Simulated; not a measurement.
# Fe2O2Br2, r2SCAN +U: a self-consistent calculation at fixed positions

Program: an electronic-structure code (development build), plane waves with its own PAW datasets. The cell is a known structure type with other elements put in, then strained and with its atoms displaced. It was generated, and needn't be a real material.

## Input

Lengths are in Å, energies in eV and positions fractional. Keys for the starting density, mixing and convergence are left out.

```yaml
crystal:
  lattice:
    - [3.888869, -0.003715, -0.001572]
    - [-0.003269, 3.427459, -0.012175]
    - [-0.003206, -0.028223, 7.899957]
  atoms:
    - { symbol: Fe, position: [0.000294, 0.486327, 0.091166] }
    - { symbol: Fe, position: [0.485772, 0.026023, 0.906268] }
    - { symbol: O, position: [0.9957, 0.994603, 0.913663] }
    - { symbol: O, position: [0.494795, 0.483114, 0.079701] }
    - { symbol: Br, position: [0.011766, 0.997165, 0.310627] }
    - { symbol: Br, position: [0.486346, 0.512549, 0.710018] }
kpoints:
  mp_grid: { grid: [5, 5, 3], shift: [0.5, 0.0, 0.0] }
magnetization:
  spin_polarized: true
scf:
  occupations: { method: fermi_dirac, width: 0.0216 }
hamiltonian:
  pseudopotentials: { kind: paw }
  xc: r2scan
  hubbard:
    projectors: all-electron-ortho-atomic
    sites: [{ species: Fe, l: d, u_eff: 3.25 }]
basis:
  ecutwfc: 500
```

## Result

- Free energy: -15692.8525 eV per cell, -2615.4754 eV per atom (its zero depends on the PAW datasets)
- Energy extrapolated to zero smearing: -15692.8525 eV per cell
- Valence electrons: 58
- k-points at the start of the run: 38
- Spin: collinear
- Total spin moment of the cell: about 10.0 μB

Electrons near each atom are the smooth valence density's integral over a sphere (radii in Å: Fe 1.40, O 0.95, Br 1.40). The spheres may overlap, only waves up to 11 Å⁻¹ are summed, and the values aren't ionic charges. The spin moments are the program's own, from other spheres that don't overlap.

| Atom | Electrons | Spin moment, μB |
|---|---|---|
| Fe 1 | 15.55 | 3.85 |
| Fe 2 | 15.81 | 3.81 |
| O 3 | 5.75 | 0.42 |
| O 4 | 5.76 | 0.41 |
| Br 5 | 6.20 | 0.22 |
| Br 6 | 6.31 | 0.21 |

Long-wave Fourier components of the smooth valence density, as its integral over the cell times exp(-iG·r), in electrons:

| h k l | d, Å | Re | Im |
|---|---|---|---|
| 0 0 1 | 7.900 | 31.1 | 0.65 |
| 0 0 2 | 3.950 | 8.33 | 1.29 |
| 1 0 0 | 3.889 | 0.03 | -1.83 |
| 1 0 -1 | 3.490 | -0.90 | 14.3 |
| 1 0 1 | 3.488 | 0.08 | -15.9 |
| 0 1 0 | 3.427 | -0.08 | -2.99 |
| 0 1 -1 | 3.152 | -0.65 | -13.8 |
| 0 1 1 | 3.136 | -0.64 | 8.31 |
| 1 0 -2 | 2.772 | -0.27 | 9.38 |
| 1 0 2 | 2.770 | 1.06 | -9.54 |
| 0 0 3 | 2.633 | -0.14 | -0.73 |
| 0 1 -2 | 2.598 | -0.61 | -29.4 |
| 0 1 2 | 2.580 | 0.00 | 26.5 |
| 1 -1 0 | 2.574 | -7.81 | -1.83 |

This state isn't known to be the ground state.
